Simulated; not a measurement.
# CrPt, PBE: a self-consistent calculation at fixed positions

Program: an electronic-structure code (development build), plane waves with its own PAW datasets. The cell is a known structure type with other elements put in, at an estimated volume. It was generated, and needn't be a real material.

## Input

Lengths are in Å, energies in eV and positions fractional. Keys for the starting density, mixing and convergence are left out.

```yaml
crystal:
  lattice:
    - [2.724826, 0.0, 0.0]
    - [0.0, 2.724826, 0.0]
    - [0.0, 0.0, 3.267883]
  atoms:
    - { symbol: Cr, position: [0.0, 0.0, 0.0] }
    - { symbol: Pt, position: [0.5, 0.5, 0.5] }
kpoints:
  mp_grid: { grid: [7, 7, 6], shift: [0.0, 0.0, 0.5] }
magnetization:
  spin_polarized: false
scf:
  occupations: { method: fermi_dirac }
  lower_state_search: "off"
hamiltonian:
  pseudopotentials: { kind: paw }
  xc: pbe
basis:
  ecutwfc: 420
```

## Result

- Free energy: -15900.2307 eV per cell, -7950.1153 eV per atom (its zero depends on the PAW datasets)
- Energy extrapolated to zero smearing: -15900.1721 eV per cell
- Valence electrons: 32
- k-points at the start of the run: 30
- Spin: not polarised

Electrons near each atom are the smooth valence density's integral over a sphere (radii in Å: Cr 1.40, Pt 1.40). The spheres may overlap, only waves up to 11 Å⁻¹ are summed, and the values aren't ionic charges.

| Atom | Electrons |
|---|---|
| Cr 1 | 14.16 |
| Pt 2 | 17.57 |

Long-wave Fourier components of the smooth valence density, as its integral over the cell times exp(-iG·r), in electrons:

| h k l | d, Å | Re | Im |
|---|---|---|---|
| 0 0 1 | 3.268 | -1.68 | 0.00 |
| 0 1 0 | 2.725 | -1.07 | 0.00 |
| 1 0 0 | 2.725 | -1.07 | 0.00 |
| 0 1 1 | 2.093 | 13.7 | 0.00 |
| 0 1 -1 | 2.093 | 13.7 | 0.00 |
| 1 0 1 | 2.093 | 13.7 | 0.00 |
| 1 0 -1 | 2.093 | 13.7 | 0.00 |
| 1 1 0 | 1.927 | 12.2 | 0.00 |
| 1 -1 0 | 1.927 | 12.2 | 0.00 |
| 1 1 1 | 1.660 | 0.89 | 0.00 |
| 1 1 -1 | 1.660 | 0.89 | 0.00 |
| 1 -1 1 | 1.660 | 0.89 | 0.00 |
| 1 -1 -1 | 1.660 | 0.89 | 0.00 |
| 0 0 2 | 1.634 | 9.24 | 0.00 |

This state isn't known to be the ground state.
